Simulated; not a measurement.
# SeClF, a composed functional: a self-consistent calculation at fixed positions

Program: an electronic-structure code (development build), plane waves with its own PAW datasets. The system is an isolated atom, molecule or cluster in a periodic box.

## Input

Lengths are in Å, energies in eV and positions fractional. Keys for the starting density, mixing and convergence are left out.

```yaml
crystal:
  lattice:
    - [9.632523, 0.0, 0.0]
    - [0.0, 10.773911, 0.0]
    - [0.0, 0.0, 10.631141]
  atoms:
    - { symbol: Se, position: [0.451886374, 0.572749728, 0.562103825] }
    - { symbol: Cl, position: [0.553926717, 0.398816265, 0.595827854] }
    - { symbol: F, position: [0.446073283, 0.601183735, 0.404172146] }
kpoints:
  mp_grid: { grid: [1, 1, 1], shift: [0.0, 0.0, 0.0] }
magnetization:
  spin_polarized: false
scf:
  occupations: { method: fermi_dirac }
  lower_state_search: "off"
hamiltonian:
  pseudopotentials: { kind: paw }
  xc: { exchange: r2scan, correlation: pbesol }
basis:
  ecutwfc: 500
```

## Result

- Free energy: -7380.5099 eV per cell, -2460.1700 eV per atom (its zero depends on the PAW datasets)
- Energy extrapolated to zero smearing: -7380.5099 eV per cell
- Valence electrons: 30
- k-points at the start of the run: 1
- Spin: not polarised

Electrons near each atom are the smooth valence density's integral over a sphere (radii in Å: Se 1.40, Cl 1.28, F 0.96). The spheres may overlap, only waves up to 11 Å⁻¹ are summed, and the values aren't ionic charges.

| Atom | Electrons |
|---|---|
| Se 1 | 15.53 |
| Cl 2 | 6.23 |
| F 3 | 6.78 |

Long-wave Fourier components of the smooth valence density, as its integral over the cell times exp(-iG·r), in electrons:

| h k l | d, Å | Re | Im |
|---|---|---|---|
| 0 1 0 | 10.774 | -24.7 | 6.89 |
| 0 0 1 | 10.631 | -25.3 | 5.63 |
| 1 0 0 | 9.633 | -27.1 | -4.60 |
| 0 1 1 | 7.567 | 22.8 | -11.1 |
| 0 1 -1 | 7.567 | 19.0 | -1.43 |
| 1 1 0 | 7.181 | 26.7 | -2.40 |
| 1 -1 0 | 7.181 | 17.9 | 10.5 |
| 1 0 1 | 7.138 | 22.1 | -0.82 |
| 1 0 -1 | 7.138 | 23.7 | 9.14 |
| 1 1 1 | 5.951 | -23.9 | 7.01 |
| 1 1 -1 | 5.951 | -21.4 | -2.66 |
| 1 -1 1 | 5.951 | -13.1 | -5.80 |
| 1 -1 -1 | 5.951 | -17.4 | -13.2 |
| 0 2 0 | 5.387 | 12.0 | -11.7 |

This state isn't known to be the ground state.
